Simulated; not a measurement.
# SrPdPt2Al2, a composed functional: a self-consistent calculation at fixed positions

Program: an electronic-structure code (development build), plane waves with its own PAW datasets. The cell is a crystal's, with a point defect. It was generated, and needn't be a real material.

## Input

Lengths are in Å, energies in eV and positions fractional. Keys for the starting density, mixing and convergence are left out.

```yaml
crystal:
  lattice:
    - [5.666245, 0.00602, 0.028685]
    - [-2.827909, 4.928198, -0.023454]
    - [0.019724, -0.007235, 3.890912]
  atoms:
    - { symbol: Sr, position: [0.982951, 0.982732, 0.94802] }
    - { symbol: Pd, position: [0.448695, 0.964208, 0.520101], spin: 1.0 }
    - { symbol: Pt, position: [0.490177, 0.505378, 0.53241] }
    - { symbol: Pt, position: [0.03177, 0.526231, 0.471811] }
    - { symbol: Al, position: [0.675984, 0.340498, 0.970222] }
    - { symbol: Al, position: [0.322741, 0.680103, 0.998421] }
kpoints:
  mp_grid: { grid: [2, 2, 3], shift: [0, 0, 0] }
magnetization:
  spin_polarized: true
scf:
  occupations: { method: fermi_dirac }
hamiltonian:
  pseudopotentials: { kind: paw }
  xc:
    exchange: pbe
    correlation: pbe
    exx: { coeff: 0.429, omega: 0.169 }
basis:
  ecutwfc: 420
```

## Result

The hybrid ran on the mesh above. Its free energy and density were then corrected to a 4×4×5 mesh, by adding the change that a PBE run showed between the two meshes.

- Free energy: -36661.1714 eV per cell, -6110.1952 eV per atom (its zero depends on the PAW datasets)
- Valence electrons: 70
- k-points at the start of the run: 8
- Spin: collinear
- Total spin moment of the cell: about -0.3 μB

Electrons near each atom are the smooth valence density's integral over a sphere (radii in Å: Sr 1.40, Pd 1.40, Pt 1.40, Al 1.40). The spheres may overlap, only waves up to 11 Å⁻¹ are summed, and the values aren't ionic charges. The spin moments are the program's own, from other spheres that don't overlap.

| Atom | Electrons | Spin moment, μB |
|---|---|---|
| Sr 1 | 8.05 | -0.02 |
| Pd 2 | 17.71 | -0.05 |
| Pt 3 | 17.21 | -0.01 |
| Pt 4 | 17.35 | -0.04 |
| Al 5 | 2.30 | -0.01 |
| Al 6 | 2.82 | -0.01 |

Long-wave Fourier components of the smooth valence density, as its integral over the cell times exp(-iG·r), in electrons:

| h k l | d, Å | Re | Im |
|---|---|---|---|
| 0 1 0 | 4.931 | -9.22 | 7.25 |
| 1 0 0 | 4.918 | -9.10 | -7.95 |
| 1 -1 0 | 4.908 | -9.98 | 0.30 |
| 0 0 1 | 3.891 | -31.9 | 4.30 |
| 1 -1 1 | 3.065 | 15.8 | 3.92 |
| 1 0 1 | 3.062 | 15.2 | 2.78 |
| 0 1 -1 | 3.060 | 14.2 | -6.87 |
| 0 1 1 | 3.049 | 13.8 | -1.66 |
| 1 0 -1 | 3.041 | 15.3 | 11.2 |
| 1 -1 -1 | 3.033 | 15.5 | -4.47 |
| 1 1 0 | 2.846 | -4.06 | -0.99 |
| 1 -2 0 | 2.841 | -6.24 | 1.09 |
| 2 -1 0 | 2.833 | -5.09 | 5.86 |
| 0 2 0 | 2.466 | 29.1 | 1.55 |

This state isn't known to be the ground state.
